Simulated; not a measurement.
# Sc3Ag3Sn3, PBE: a self-consistent calculation at fixed positions

Program: an electronic-structure code (development build), plane waves with its own PAW datasets. The cell is disordered. It was generated, and needn't be a real material.

## Input

Lengths are in Å, energies in eV and positions fractional. Keys for the starting density, mixing and convergence are left out.

```yaml
crystal:
  lattice:
    - [5.80228, -0.213893, 0.107991]
    - [-0.262599, 5.935887, 0.013764]
    - [0.054205, -0.830702, 5.528644]
  atoms:
    - { symbol: Sc, position: [0.366016, 0.706263, 0.366099] }
    - { symbol: Sc, position: [0.066077, 0.676601, 0.930018] }
    - { symbol: Sc, position: [0.844457, 0.547511, 0.391393] }
    - { symbol: Ag, position: [0.40679, 0.019266, 0.807571] }
    - { symbol: Ag, position: [0.027508, 0.206703, 0.032536] }
    - { symbol: Ag, position: [0.194756, 0.309192, 0.572126] }
    - { symbol: Sn, position: [0.53198, 0.16113, 0.264493] }
    - { symbol: Sn, position: [0.578257, 0.635133, 0.899803] }
    - { symbol: Sn, position: [0.835362, 0.00502, 0.616825] }
kpoints:
  mp_grid: { grid: [3, 3, 3], shift: [0.5, 0.5, 0.5] }
magnetization:
  spin_polarized: false
scf:
  occupations: { method: fermi_dirac }
  lower_state_search: "off"
hamiltonian:
  pseudopotentials: { kind: paw }
  xc: pbe
basis:
  ecutwfc: 420
```

## Result

- Free energy: -47251.4235 eV per cell, -5250.1582 eV per atom (its zero depends on the PAW datasets)
- Energy extrapolated to zero smearing: -47251.3143 eV per cell
- Valence electrons: 132
- k-points at the start of the run: 14
- Spin: not polarised

Electrons near each atom are the smooth valence density's integral over a sphere (radii in Å: Sc 1.40, Ag 1.40, Sn 1.40). The spheres may overlap, only waves up to 11 Å⁻¹ are summed, and the values aren't ionic charges.

| Atom | Electrons |
|---|---|
| Sc 1 | 9.61 |
| Sc 2 | 9.60 |
| Sc 3 | 9.65 |
| Ag 4 | 18.32 |
| Ag 5 | 18.14 |
| Ag 6 | 18.27 |
| Sn 7 | 12.38 |
| Sn 8 | 12.40 |
| Sn 9 | 12.40 |

Long-wave Fourier components of the smooth valence density, as the integral over the cell of the density times exp(-iG·r), in electrons:

| h k l | d, Å | Re | Im |
|---|---|---|---|
| 0 1 0 | 5.860 | 9.94 | -15.7 |
| 1 0 0 | 5.787 | -0.21 | -12.9 |
| 0 0 1 | 5.529 | 2.05 | 13.9 |
| 0 1 -1 | 4.347 | 8.85 | -8.79 |
| 1 -1 0 | 4.286 | 1.20 | 13.2 |
| 1 0 1 | 4.042 | 9.64 | 0.26 |
| 1 1 0 | 3.968 | -21.9 | -13.5 |
| 1 0 -1 | 3.954 | -5.99 | 0.72 |
| 0 1 1 | 3.760 | 1.01 | 16.8 |
| 1 -1 1 | 3.607 | -8.84 | 5.17 |
| 1 1 -1 | 3.358 | 4.03 | -6.16 |
| 1 -1 -1 | 3.203 | 0.69 | -13.3 |
| 1 1 1 | 3.104 | 10.2 | -27.6 |
| 0 2 0 | 2.930 | -8.08 | -28.2 |

This state isn't known to be the ground state.
